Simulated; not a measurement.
# Dy4Ag4, a composed functional: a self-consistent calculation at fixed positions

Program: an electronic-structure code (development build), plane waves with its own PAW datasets. The cell is a slab in vacuum. It was generated, and needn't be a real material.

## Input

Lengths are in Å, energies in eV and positions fractional. Keys for the starting density, mixing and convergence are left out.

```yaml
crystal:
  lattice:
    - [3.538307, 0.0, 0.0]
    - [-0.104747, -5.109606, 0.0]
    - [0.0, 0.0, 25.01918259]
  atoms:
    - { symbol: Dy, position: [0.5069, 0.211503, 0.33973932] }
    - { symbol: Dy, position: [0.512851, 0.820349, 0.4469401] }
    - { symbol: Dy, position: [0.547353, 0.255588, 0.55319059] }
    - { symbol: Dy, position: [0.618348, 0.746968, 0.66026068] }
    - { symbol: Ag, position: [0.941257, 0.745785, 0.34016768] }
    - { symbol: Ag, position: [0.137898, 0.260875, 0.44749996] }
    - { symbol: Ag, position: [0.047369, 0.736279, 0.55993788] }
    - { symbol: Ag, position: [0.071783, 0.257742, 0.65208552] }
kpoints:
  mp_grid: { grid: [5, 4, 1], shift: [0.0, 0.0, 0.0] }
magnetization:
  spin_polarized: false
scf:
  occupations: { method: fermi_dirac }
  lower_state_search: "off"
hamiltonian:
  pseudopotentials: { kind: paw }
  xc: { exchange: rpbe, correlation: pbe }
efield:
  axis: 3
  dipole_correction: true
basis:
  ecutwfc: 420
```

## Result

- Free energy: -72847.0038 eV per cell, -9105.8755 eV per atom (its zero depends on the PAW datasets)
- Energy extrapolated to zero smearing: -72845.4172 eV per cell
- Valence electrons: 156
- k-points at the start of the run: 11
- Spin: not polarised

Electrons near each atom are the smooth valence density's integral over a sphere (radii in Å: Dy 1.40, Ag 1.40). The spheres may overlap, only waves up to 11 Å⁻¹ are summed, and the values aren't ionic charges.

| Atom | Electrons |
|---|---|
| Dy 1 | 17.91 |
| Dy 2 | 17.95 |
| Dy 3 | 17.92 |
| Dy 4 | 17.90 |
| Ag 5 | 18.07 |
| Ag 6 | 18.18 |
| Ag 7 | 18.13 |
| Ag 8 | 18.10 |

Long-wave Fourier components of the smooth valence density, as its integral over the cell times exp(-iG·r), in electrons:

| h k l | d, Å | Re | Im |
|---|---|---|---|
| 0 0 1 | 25.019 | -115 | 0.33 |
| 0 0 2 | 12.510 | 28.0 | -2.04 |
| 0 0 3 | 8.340 | 34.3 | 3.83 |
| 0 0 4 | 6.255 | -33.1 | -2.89 |
| 0 1 0 | 5.110 | 6.43 | -1.14 |
| 0 1 1 | 5.006 | -6.14 | -4.36 |
| 0 1 -1 | 5.006 | -3.95 | 8.71 |
| 0 0 5 | 5.004 | -6.74 | -1.48 |
| 0 1 2 | 4.730 | 2.88 | 5.23 |
| 0 1 -2 | 4.730 | 1.25 | -12.9 |
| 0 1 3 | 4.357 | 0.41 | -3.52 |
| 0 1 -3 | 4.357 | -0.17 | 10.7 |
| 0 0 6 | 4.170 | 29.0 | 6.31 |
| 0 1 4 | 3.957 | -0.55 | 2.59 |

This state isn't known to be the ground state.
